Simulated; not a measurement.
# Sr3Li4N6Co2, PBE: a self-consistent calculation at fixed positions

Program: an electronic-structure code (development build), plane waves with its own PAW datasets. The cell is a known structure type with other elements put in, at an estimated volume. It was generated, and needn't be a real material.

## Input

Lengths are in Å, energies in eV and positions fractional. Keys for the starting density, mixing and convergence are left out.

```yaml
crystal:
  lattice:
    - [3.013978, 4.91913, 0.0]
    - [3.013978, -4.91913, 0.0]
    - [0.138343, 0.0, -6.19646]
  atoms:
    - { symbol: Sr, position: [0.0, 0.0, 0.0] }
    - { symbol: Li, position: [0.542, 0.183, 0.8853] }
    - { symbol: Li, position: [0.817, 0.458, 0.1147] }
    - { symbol: Li, position: [0.458, 0.817, 0.1147] }
    - { symbol: Li, position: [0.183, 0.542, 0.8853] }
    - { symbol: Sr, position: [0.1898, 0.8102, 0.5] }
    - { symbol: Sr, position: [0.8102, 0.1898, 0.5] }
    - { symbol: "N", position: [0.5499, 0.8609, 0.8007] }
    - { symbol: "N", position: [0.1391, 0.4501, 0.1993] }
    - { symbol: "N", position: [0.4501, 0.1391, 0.1993] }
    - { symbol: "N", position: [0.8609, 0.5499, 0.8007] }
    - { symbol: "N", position: [0.3009, 0.3009, 0.6303] }
    - { symbol: "N", position: [0.6991, 0.6991, 0.3697] }
    - { symbol: Co, position: [0.6122, 0.6122, 0.6787] }
    - { symbol: Co, position: [0.3878, 0.3878, 0.3213] }
kpoints:
  mp_grid: { grid: [4, 4, 3], shift: [0.5, 0.5, 0.0] }
magnetization:
  spin_polarized: false
scf:
  occupations: { method: fermi_dirac }
  lower_state_search: "off"
hamiltonian:
  pseudopotentials: { kind: paw }
  xc: pbe
basis:
  ecutwfc: 420
```

## Result

- Free energy: -24012.8472 eV per cell, -1600.8565 eV per atom (its zero depends on the PAW datasets)
- Energy extrapolated to zero smearing: -24012.6903 eV per cell
- Valence electrons: 106
- k-points at the start of the run: 16
- Spin: not polarised

Electrons near each atom are the smooth valence density's integral over a sphere (radii in Å: Sr 1.40, Li 1.40, N 1.02, Co 1.39). The spheres may overlap, only waves up to 11 Å⁻¹ are summed, and the values aren't ionic charges.

| Atom | Electrons |
|---|---|
| Sr 1 | 8.16 |
| Li 2 | 3.58 |
| Li 3 | 3.58 |
| Li 4 | 3.58 |
| Li 5 | 3.58 |
| Sr 6 | 8.22 |
| Sr 7 | 8.22 |
| N 8 | 4.86 |
| N 9 | 4.86 |
| N 10 | 4.86 |
| N 11 | 4.86 |
| N 12 | 4.72 |
| N 13 | 4.72 |
| Co 14 | 17.84 |
| Co 15 | 17.84 |

Long-wave Fourier components of the smooth valence density, as its integral over the cell times exp(-iG·r), in electrons:

| h k l | d, Å | Re | Im |
|---|---|---|---|
| 0 0 1 | 6.197 | -14.2 | 0.00 |
| 0 1 0 | 5.139 | -18.6 | 0.00 |
| 1 0 0 | 5.139 | -18.6 | 0.00 |
| 1 -1 0 | 4.919 | 22.6 | 0.00 |
| 0 1 1 | 3.993 | -7.50 | 0.00 |
| 1 0 1 | 3.993 | -7.50 | 0.00 |
| 0 1 -1 | 3.919 | 27.1 | 0.00 |
| 1 0 -1 | 3.919 | 27.1 | 0.00 |
| 1 -1 1 | 3.853 | -8.87 | 0.00 |
| 1 -1 -1 | 3.853 | -8.87 | 0.00 |
| 0 0 2 | 3.098 | -12.3 | 0.00 |
| 1 1 0 | 3.013 | -0.68 | 0.00 |
| 1 -2 0 | 2.881 | -16.0 | 0.00 |
| 2 -1 0 | 2.881 | -16.0 | 0.00 |

This state isn't known to be the ground state.
